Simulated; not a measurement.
# Sn4Rb8Au14, r2SCAN: a self-consistent calculation at fixed positions

Program: an electronic-structure code (development build), plane waves with its own PAW datasets. The cell is disordered. It was generated, and needn't be a real material.

## Input

Lengths are in Å, energies in eV and positions fractional. Keys for the starting density, mixing and convergence are left out.

```yaml
crystal:
  lattice:
    - [9.918774, 1.72192, 1.624239]
    - [0.337492, 8.798931, -1.277251]
    - [0.979921, 1.394216, 10.070791]
  atoms:
    - { symbol: Sn, position: [0.96862, 0.086132, 0.942274] }
    - { symbol: Sn, position: [0.859193, 0.386908, 0.540334] }
    - { symbol: Sn, position: [0.004888, 0.607425, 0.620883] }
    - { symbol: Sn, position: [0.824389, 0.393884, 0.848737] }
    - { symbol: Rb, position: [0.499802, 0.364364, 0.834852] }
    - { symbol: Rb, position: [0.445608, 0.567196, 0.467198] }
    - { symbol: Rb, position: [0.65549, 0.721743, 0.697488] }
    - { symbol: Rb, position: [0.661565, 0.26448, 0.155584] }
    - { symbol: Au, position: [0.14631, 0.85857, 0.557645] }
    - { symbol: Au, position: [0.050119, 0.293733, 0.110678] }
    - { symbol: Au, position: [0.15945, 0.535669, 0.334999] }
    - { symbol: Au, position: [0.760942, 0.876515, 0.146605] }
    - { symbol: Au, position: [0.822848, 0.505388, 0.286748] }
    - { symbol: Au, position: [0.284564, 0.9615, 0.302753] }
    - { symbol: Au, position: [0.92736, 0.111183, 0.675133] }
    - { symbol: Au, position: [0.882978, 0.818007, 0.857594] }
    - { symbol: Au, position: [0.22889, 0.648648, 0.784956] }
    - { symbol: Au, position: [0.390798, 0.19473, 0.410172] }
    - { symbol: Au, position: [0.611126, 0.010459, 0.933424] }
    - { symbol: Au, position: [0.90183, 0.754157, 0.407699] }
    - { symbol: Au, position: [0.353588, 0.928486, 0.674073] }
    - { symbol: Au, position: [0.354979, 0.195813, 0.120954] }
    - { symbol: Rb, position: [0.121478, 0.804828, 0.105797] }
    - { symbol: Rb, position: [0.176488, 0.291768, 0.727626] }
    - { symbol: Rb, position: [0.687866, 0.099281, 0.504333] }
    - { symbol: Rb, position: [0.518653, 0.686978, 0.089394] }
kpoints:
  mp_grid: { grid: [2, 2, 2], shift: [0.0, 0.5, 0.5] }
magnetization:
  spin_polarized: false
scf:
  occupations: { method: fermi_dirac }
  lower_state_search: "off"
hamiltonian:
  pseudopotentials: { kind: paw }
  xc: r2scan
basis:
  ecutwfc: 500
```

## Result

- Free energy: -234663.8090 eV per cell, -9025.5311 eV per atom (its zero depends on the PAW datasets)
- Energy extrapolated to zero smearing: -234663.6197 eV per cell
- Valence electrons: 394
- k-points at the start of the run: 4
- Spin: not polarised

Electrons near each atom are the smooth valence density's integral over a sphere (radii in Å: Sn 1.40, Rb 1.40, Au 1.40). The spheres may overlap, only waves up to 11 Å⁻¹ are summed, and the values aren't ionic charges.

| Atom | Electrons |
|---|---|
| Sn 1 | 12.11 |
| Sn 2 | 12.17 |
| Sn 3 | 12.18 |
| Sn 4 | 12.18 |
| Rb 5 | 7.48 |
| Rb 6 | 7.46 |
| Rb 7 | 7.50 |
| Rb 8 | 7.50 |
| Au 9 | 17.71 |
| Au 10 | 17.67 |
| Au 11 | 17.70 |
| Au 12 | 17.70 |
| Au 13 | 17.73 |
| Au 14 | 17.73 |
| Au 15 | 17.78 |
| Au 16 | 17.74 |
| Au 17 | 17.76 |
| Au 18 | 17.75 |
| Au 19 | 17.74 |
| Au 20 | 17.76 |
| Au 21 | 17.73 |
| Au 22 | 17.67 |
| Rb 23 | 7.47 |
| Rb 24 | 7.50 |
| Rb 25 | 7.47 |
| Rb 26 | 7.46 |

Long-wave Fourier components of the smooth valence density, as its integral over the cell times exp(-iG·r), in electrons:

| h k l | d, Å | Re | Im |
|---|---|---|---|
| 0 0 1 | 9.810 | -13.6 | 2.20 |
| 1 0 0 | 9.632 | 54.2 | -4.16 |
| 0 1 0 | 8.737 | 28.8 | 12.6 |
| 1 0 1 | 8.091 | -24.4 | 47.5 |
| 1 1 0 | 7.182 | -28.7 | 14.5 |
| 0 1 -1 | 6.712 | 40.4 | -39.0 |
| 0 1 1 | 6.352 | 4.59 | -9.40 |
| 1 1 1 | 6.303 | -8.11 | 59.7 |
| 1 0 -1 | 6.078 | -6.10 | 14.5 |
| 1 -1 0 | 5.937 | -26.4 | -31.2 |
| 1 -1 1 | 5.628 | -1.07 | 36.6 |
| 1 1 -1 | 5.393 | -10.1 | -42.6 |
| 1 0 2 | 4.966 | -19.3 | 12.1 |
| 0 0 2 | 4.905 | -20.6 | -3.53 |

This state isn't known to be the ground state.
